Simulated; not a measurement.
# Sn4F6, PBE: a self-consistent calculation at fixed positions

Program: an electronic-structure code (development build), plane waves with its own PAW datasets. The cell is a known structure type with other elements put in, at an estimated volume. It was generated, and needn't be a real material.

## Input

Lengths are in Å, energies in eV and positions fractional. Keys for the starting density, mixing and convergence are left out.

```yaml
crystal:
  lattice:
    - [0.0, 3.487528, 0.0]
    - [7.012721, -1.743764, 0.0]
    - [1.591544, 0.0, -6.464989]
  atoms:
    - { symbol: Sn, position: [0.0905, 0.181, 0.2054] }
    - { symbol: Sn, position: [0.9095, 0.819, 0.7946] }
    - { symbol: Sn, position: [0.65866, 0.31732, 0.68598] }
    - { symbol: Sn, position: [0.34134, 0.68268, 0.31402] }
    - { symbol: F, position: [0.1645, 0.329, 0.8902] }
    - { symbol: F, position: [0.8355, 0.671, 0.1098] }
    - { symbol: F, position: [0.1733, 0.3466, 0.4368] }
    - { symbol: F, position: [0.8267, 0.6534, 0.5632] }
    - { symbol: F, position: [0.4959, 0.9918, 0.7434] }
    - { symbol: F, position: [0.5041, 0.0082, 0.2566] }
kpoints:
  mp_grid: { grid: [5, 3, 3], shift: [0.0, 0.0, 0.5] }
magnetization:
  spin_polarized: false
scf:
  occupations: { method: fermi_dirac }
  lower_state_search: "off"
hamiltonian:
  pseudopotentials: { kind: paw }
  xc: pbe
basis:
  ecutwfc: 420
```

## Result

- Free energy: -28941.4219 eV per cell, -2894.1422 eV per atom (its zero depends on the PAW datasets)
- Energy extrapolated to zero smearing: -28941.3357 eV per cell
- Valence electrons: 98
- k-points at the start of the run: 23
- Spin: not polarised

Electrons near each atom are the smooth valence density's integral over a sphere (radii in Å: Sn 1.40, F 0.96). The spheres may overlap, only waves up to 11 Å⁻¹ are summed, and the values aren't ionic charges.

| Atom | Electrons |
|---|---|
| Sn 1 | 12.38 |
| Sn 2 | 12.38 |
| Sn 3 | 12.24 |
| Sn 4 | 12.24 |
| F 5 | 6.76 |
| F 6 | 6.76 |
| F 7 | 6.75 |
| F 8 | 6.75 |
| F 9 | 6.78 |
| F 10 | 6.78 |

Long-wave Fourier components of the smooth valence density, as its integral over the cell times exp(-iG·r), in electrons:

| h k l | d, Å | Re | Im |
|---|---|---|---|
| 0 1 0 | 6.809 | -0.46 | 0.00 |
| 0 0 1 | 6.465 | -5.29 | 0.00 |
| 0 1 1 | 5.373 | 9.44 | 0.00 |
| 0 1 -1 | 4.213 | 5.42 | 0.00 |
| 0 2 0 | 3.405 | -22.3 | 0.00 |
| 1 0 0 | 3.378 | 5.02 | 0.00 |
| 1 -1 0 | 3.378 | 5.02 | 0.00 |
| 0 2 1 | 3.362 | -28.4 | 0.00 |
| 0 1 2 | 3.235 | -21.3 | 0.00 |
| 0 0 2 | 3.232 | -27.7 | 0.00 |
| 1 0 1 | 3.070 | -11.3 | 0.00 |
| 1 -1 -1 | 3.070 | -11.3 | 0.00 |
| 1 0 -1 | 2.924 | 25.3 | 0.00 |
| 1 -1 1 | 2.924 | 25.3 | 0.00 |

This state isn't known to be the ground state.
